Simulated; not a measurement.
# Sb4Cr4Yb2, r2SCAN: a self-consistent calculation at fixed positions

Program: an electronic-structure code (development build), plane waves with its own PAW datasets. The cell is a known structure type with other elements put in, at an estimated volume. It was generated, and needn't be a real material.

## Input

Lengths are in Å, energies in eV and positions fractional. Keys for the starting density, mixing and convergence are left out.

```yaml
crystal:
  lattice:
    - [4.35576401, 4.35576401, 0.0]
    - [6.53364651, 2.17788251, -5.89329558]
    - [2.17788251, 6.53364651, -5.89329558]
  atoms:
    - { symbol: Sb, position: [0.2726, 0.1137, 0.1137] }
    - { symbol: Sb, position: [0.7726, 0.6137, 0.6137] }
    - { symbol: Sb, position: [0.2274, 0.3863, 0.3863] }
    - { symbol: Sb, position: [0.7274, 0.8863, 0.8863] }
    - { symbol: Cr, position: [0.25, 0.0, 0.5] }
    - { symbol: Cr, position: [0.75, 0.5, 0.0] }
    - { symbol: Cr, position: [0.25, 0.5, 0.0] }
    - { symbol: Cr, position: [0.75, 0.0, 0.5] }
    - { symbol: Yb, position: [0.0, 0.0, 0.0] }
    - { symbol: Yb, position: [0.5, 0.5, 0.5] }
kpoints:
  mp_grid: { grid: [4, 4, 4], shift: [0.0, 0.5, 0.5] }
magnetization:
  spin_polarized: true
scf:
  occupations: { method: gaussian, width: 0.0104 }
hamiltonian:
  pseudopotentials: { kind: paw }
  xc: r2scan
basis:
  ecutwfc: 500
```

## Result

- Free energy: -67142.2563 eV per cell, -6714.2256 eV per atom (its zero depends on the PAW datasets)
- Energy extrapolated to zero smearing: -67142.2560 eV per cell
- Valence electrons: 164
- k-points at the start of the run: 32 (the crystal's symmetry wasn't imposed)
- Spin: collinear
- Total spin moment of the cell: about 0.0 μB

Electrons near each atom are the smooth valence density's integral over a sphere (radii in Å: Sb 1.40, Cr 1.40, Yb 1.40). The spheres may overlap, only waves up to 11 Å⁻¹ are summed, and the values aren't ionic charges. The spin moments are the program's own, from other spheres that don't overlap.

| Atom | Electrons | Spin moment, μB |
|---|---|---|
| Sb 1 | 13.39 | 0.00 |
| Sb 2 | 13.39 | 0.00 |
| Sb 3 | 13.39 | 0.00 |
| Sb 4 | 13.39 | 0.00 |
| Cr 5 | 13.17 | -3.55 |
| Cr 6 | 13.17 | -3.55 |
| Cr 7 | 13.17 | 3.55 |
| Cr 8 | 13.17 | 3.55 |
| Yb 9 | 21.98 | 0.00 |
| Yb 10 | 21.98 | 0.00 |

Long-wave Fourier components of the smooth valence density, as its integral over the cell times exp(-iG·r), in electrons:

| h k l | d, Å | Re | Im |
|---|---|---|---|
| 0 1 1 | 5.893 | -0.11 | 0.00 |
| 1 1 2 | 4.086 | 4.91 | 0.00 |
| 1 2 1 | 4.086 | 4.91 | 0.00 |
| 1 0 1 | 4.086 | 4.91 | 0.00 |
| 1 1 0 | 4.086 | 4.91 | 0.00 |
| 2 2 2 | 3.080 | 31.4 | 0.00 |
| 0 1 -1 | 3.080 | 31.4 | 0.00 |
| 0 2 2 | 2.947 | 35.8 | 0.00 |
| 1 2 3 | 2.917 | 51.2 | 0.00 |
| 1 3 2 | 2.917 | 51.2 | 0.00 |
| 1 0 -1 | 2.917 | 51.2 | 0.00 |
| 1 -1 0 | 2.917 | 51.2 | 0.00 |
| 2 3 3 | 2.730 | 70.9 | 0.00 |
| 0 0 2 | 2.730 | 70.9 | 0.00 |

This state isn't known to be the ground state.
